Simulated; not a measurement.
# Pb2I2F2, r2SCAN: a self-consistent calculation at fixed positions

Program: an electronic-structure code (development build), plane waves with its own PAW datasets. The cell matches entry 2200401 of the Crystallography Open Database, at 1.022 times its volume per atom.

## Input

Lengths are in Å, energies in eV and positions fractional. Keys for the starting density, mixing and convergence are left out.

```yaml
crystal:
  lattice:
    - [4.26867503, 0.0, 0.0]
    - [0.0, 4.26867503, 0.0]
    - [0.0, 0.0, 8.86495027]
  atoms:
    - { symbol: Pb, position: [0.25, 0.25, 0.16392] }
    - { symbol: Pb, position: [0.75, 0.75, 0.83608] }
    - { symbol: I, position: [0.25, 0.25, 0.66297] }
    - { symbol: I, position: [0.75, 0.75, 0.33703] }
    - { symbol: F, position: [0.75, 0.25, 0.0] }
    - { symbol: F, position: [0.25, 0.75, 0.0] }
kpoints:
  mp_grid: { grid: [4, 4, 2], shift: [0.0, 0.0, 0.5] }
magnetization:
  spin_polarized: false
scf:
  occupations: { method: fermi_dirac }
  lower_state_search: "off"
hamiltonian:
  pseudopotentials: { kind: paw }
  xc: r2scan
basis:
  ecutwfc: 500
```

## Result

- Free energy: -40521.4542 eV per cell, -6753.5757 eV per atom (its zero depends on the PAW datasets)
- Energy extrapolated to zero smearing: -40521.4542 eV per cell
- Valence electrons: 76
- k-points at the start of the run: 6
- Spin: not polarised

Electrons near each atom are the smooth valence density's integral over a sphere (radii in Å: Pb 1.40, I 1.40, F 0.96). The spheres may overlap, only waves up to 11 Å⁻¹ are summed, and the values aren't ionic charges.

| Atom | Electrons |
|---|---|
| Pb 1 | 11.72 |
| Pb 2 | 11.72 |
| I 3 | 15.11 |
| I 4 | 15.11 |
| F 5 | 6.69 |
| F 6 | 6.69 |

Long-wave Fourier components of the smooth valence density, as its integral over the cell times exp(-iG·r), in electrons:

| h k l | d, Å | Re | Im |
|---|---|---|---|
| 0 0 1 | 8.865 | 10.2 | 0.00 |
| 0 0 2 | 4.433 | -8.86 | 0.00 |
| 0 1 1 | 3.846 | 5.17 | 0.00 |
| 0 1 -1 | 3.846 | -5.17 | 0.00 |
| 1 0 1 | 3.846 | 5.17 | 0.00 |
| 1 0 -1 | 3.846 | -5.17 | 0.00 |
| 0 1 2 | 3.075 | -31.8 | 0.00 |
| 0 1 -2 | 3.075 | 31.8 | 0.00 |
| 1 0 2 | 3.075 | -31.8 | 0.00 |
| 1 0 -2 | 3.075 | 31.8 | 0.00 |
| 1 1 0 | 3.018 | -24.2 | 0.00 |
| 1 -1 0 | 3.018 | 24.2 | 0.00 |
| 0 0 3 | 2.955 | 16.1 | 0.00 |
| 1 1 1 | 2.857 | 13.5 | 0.00 |

This state isn't known to be the ground state.
